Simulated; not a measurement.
# O6Mg6Te, PBE: a self-consistent calculation at fixed positions

Program: an electronic-structure code (development build), plane waves with its own PAW datasets. The cell is a known structure type with other elements put in, then strained and with its atoms displaced. It was generated, and needn't be a real material.

## Input

Lengths are in Å, energies in eV and positions fractional. Keys for the starting density, mixing and convergence are left out.

```yaml
crystal:
  lattice:
    - [4.02686, 2.342776, 2.740229]
    - [-4.214981, 2.483589, 2.904282]
    - [0.027887, -4.759254, 2.762759]
  atoms:
    - { symbol: O, position: [0.279749, 0.95167, 0.124153] }
    - { symbol: O, position: [0.087968, 0.29453, 0.9639] }
    - { symbol: O, position: [0.95419, 0.123294, 0.274291] }
    - { symbol: O, position: [0.692952, 0.040766, 0.899198] }
    - { symbol: O, position: [0.877915, 0.715494, 0.03791] }
    - { symbol: O, position: [0.03357, 0.886286, 0.70924] }
    - { symbol: Mg, position: [0.154425, 0.257952, 0.579525] }
    - { symbol: Mg, position: [0.571119, 0.154548, 0.293121] }
    - { symbol: Mg, position: [0.268171, 0.566418, 0.158236] }
    - { symbol: Mg, position: [0.840441, 0.712442, 0.419178] }
    - { symbol: Mg, position: [0.420574, 0.858691, 0.733035] }
    - { symbol: Mg, position: [0.725057, 0.441121, 0.853241] }
    - { symbol: Te, position: [0.989729, 0.007059, 0.978899] }
kpoints:
  mp_grid: { grid: [4, 3, 4], shift: [0.5, 0.0, 0.0] }
magnetization:
  spin_polarized: false
scf:
  occupations: { method: fermi_dirac }
  lower_state_search: "off"
hamiltonian:
  pseudopotentials: { kind: paw }
  xc: pbe
basis:
  ecutwfc: 420
```

## Result

- Free energy: -21920.1933 eV per cell, -1686.1687 eV per atom (its zero depends on the PAW datasets)
- Energy extrapolated to zero smearing: -21920.1526 eV per cell
- Valence electrons: 112
- k-points at the start of the run: 24
- Spin: not polarised

Electrons near each atom are the smooth valence density's integral over a sphere (radii in Å: O 0.95, Mg 1.40, Te 1.40). The spheres may overlap, only waves up to 11 Å⁻¹ are summed, and the values aren't ionic charges.

| Atom | Electrons |
|---|---|
| O 1 | 5.98 |
| O 2 | 6.08 |
| O 3 | 6.04 |
| O 4 | 6.14 |
| O 5 | 5.99 |
| O 6 | 6.18 |
| Mg 7 | 9.33 |
| Mg 8 | 9.35 |
| Mg 9 | 9.34 |
| Mg 10 | 9.31 |
| Mg 11 | 9.63 |
| Mg 12 | 9.51 |
| Te 13 | 19.01 |

Long-wave Fourier components of the smooth valence density, as its integral over the cell times exp(-iG·r), in electrons:

| h k l | d, Å | Re | Im |
|---|---|---|---|
| 0 1 0 | 5.604 | 21.0 | -0.80 |
| 0 0 1 | 5.413 | 21.3 | 0.69 |
| 1 0 0 | 5.329 | 20.9 | 1.65 |
| 0 1 -1 | 4.195 | 9.33 | -1.91 |
| 1 -1 0 | 4.117 | 9.26 | -0.20 |
| 1 0 -1 | 4.074 | 10.8 | 0.84 |
| 1 1 0 | 3.649 | 3.08 | -1.79 |
| 0 1 1 | 3.648 | 3.64 | 3.13 |
| 1 0 1 | 3.570 | 6.12 | 2.53 |
| 1 1 -1 | 3.315 | -1.13 | -0.92 |
| 1 -1 1 | 3.278 | 0.24 | 4.64 |
| 1 -1 -1 | 3.276 | -1.71 | 1.28 |
| 0 2 0 | 2.802 | 2.17 | -2.58 |
| 1 1 1 | 2.801 | 32.6 | 0.04 |

This state isn't known to be the ground state.
